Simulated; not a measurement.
# Rh4Si4, PBE: a self-consistent calculation at fixed positions

Program: an electronic-structure code (development build), plane waves with its own PAW datasets. The cell is strained, with displaced atoms. It was generated, and needn't be a real material.

## Input

Lengths are in Å, energies in eV and positions fractional. Keys for the starting density, mixing and convergence are left out.

```yaml
crystal:
  lattice:
    - [4.741998, 0.019991, -0.005151]
    - [0.019904, 4.695759, 0.034307]
    - [2.23576, 0.046837, 5.11178]
  atoms:
    - { symbol: Rh, position: [0.192918, 0.867468, 0.09965] }
    - { symbol: Rh, position: [0.298165, 0.367839, 0.415338] }
    - { symbol: Rh, position: [0.787302, 0.167288, 0.898807] }
    - { symbol: Rh, position: [0.701026, 0.674453, 0.640776] }
    - { symbol: Si, position: [0.174984, 0.872479, 0.580618] }
    - { symbol: Si, position: [0.262466, 0.333792, 0.927225] }
    - { symbol: Si, position: [0.780881, 0.136611, 0.393578] }
    - { symbol: Si, position: [0.673624, 0.6424, 0.12625] }
kpoints:
  mp_grid: { grid: [4, 4, 4], shift: [0.0, 0.0, 0.5] }
magnetization:
  spin_polarized: false
scf:
  occupations: { method: gaussian, width: 0.0409 }
hamiltonian:
  pseudopotentials: { kind: paw }
  xc: pbe
basis:
  ecutwfc: 420
```

## Result

- Free energy: -28159.7915 eV per cell, -3519.9739 eV per atom (its zero depends on the PAW datasets)
- Energy extrapolated to zero smearing: -28159.7915 eV per cell
- Valence electrons: 84
- k-points at the start of the run: 32
- Spin: not polarised

Electrons near each atom are the smooth valence density's integral over a sphere (radii in Å: Rh 1.40, Si 1.40). The spheres may overlap, only waves up to 11 Å⁻¹ are summed, and the values aren't ionic charges.

| Atom | Electrons |
|---|---|
| Rh 1 | 16.52 |
| Rh 2 | 16.53 |
| Rh 3 | 16.49 |
| Rh 4 | 16.42 |
| Si 5 | 3.66 |
| Si 6 | 3.56 |
| Si 7 | 3.53 |
| Si 8 | 3.62 |

Long-wave Fourier components of the smooth valence density, as its integral over the cell times exp(-iG·r), in electrons:

| h k l | d, Å | Re | Im |
|---|---|---|---|
| 0 0 1 | 5.114 | 1.57 | 2.94 |
| 0 1 0 | 4.695 | 1.06 | 0.04 |
| 1 0 0 | 4.347 | 0.00 | 0.46 |
| 1 0 1 | 4.256 | -16.7 | 1.52 |
| 0 1 1 | 3.484 | 17.5 | -1.83 |
| 0 1 -1 | 3.434 | 19.8 | 0.36 |
| 1 1 0 | 3.193 | 8.34 | 0.63 |
| 1 -1 0 | 3.187 | 9.15 | 0.63 |
| 1 1 1 | 3.176 | 30.1 | -7.82 |
| 1 -1 1 | 3.132 | -29.4 | -2.83 |
| 1 0 -1 | 2.805 | 30.5 | 3.36 |
| 1 0 2 | 2.732 | 0.60 | -7.73 |
| 0 0 2 | 2.557 | 8.99 | -0.97 |
| 1 -1 -1 | 2.415 | -14.6 | -4.59 |

This state isn't known to be the ground state.
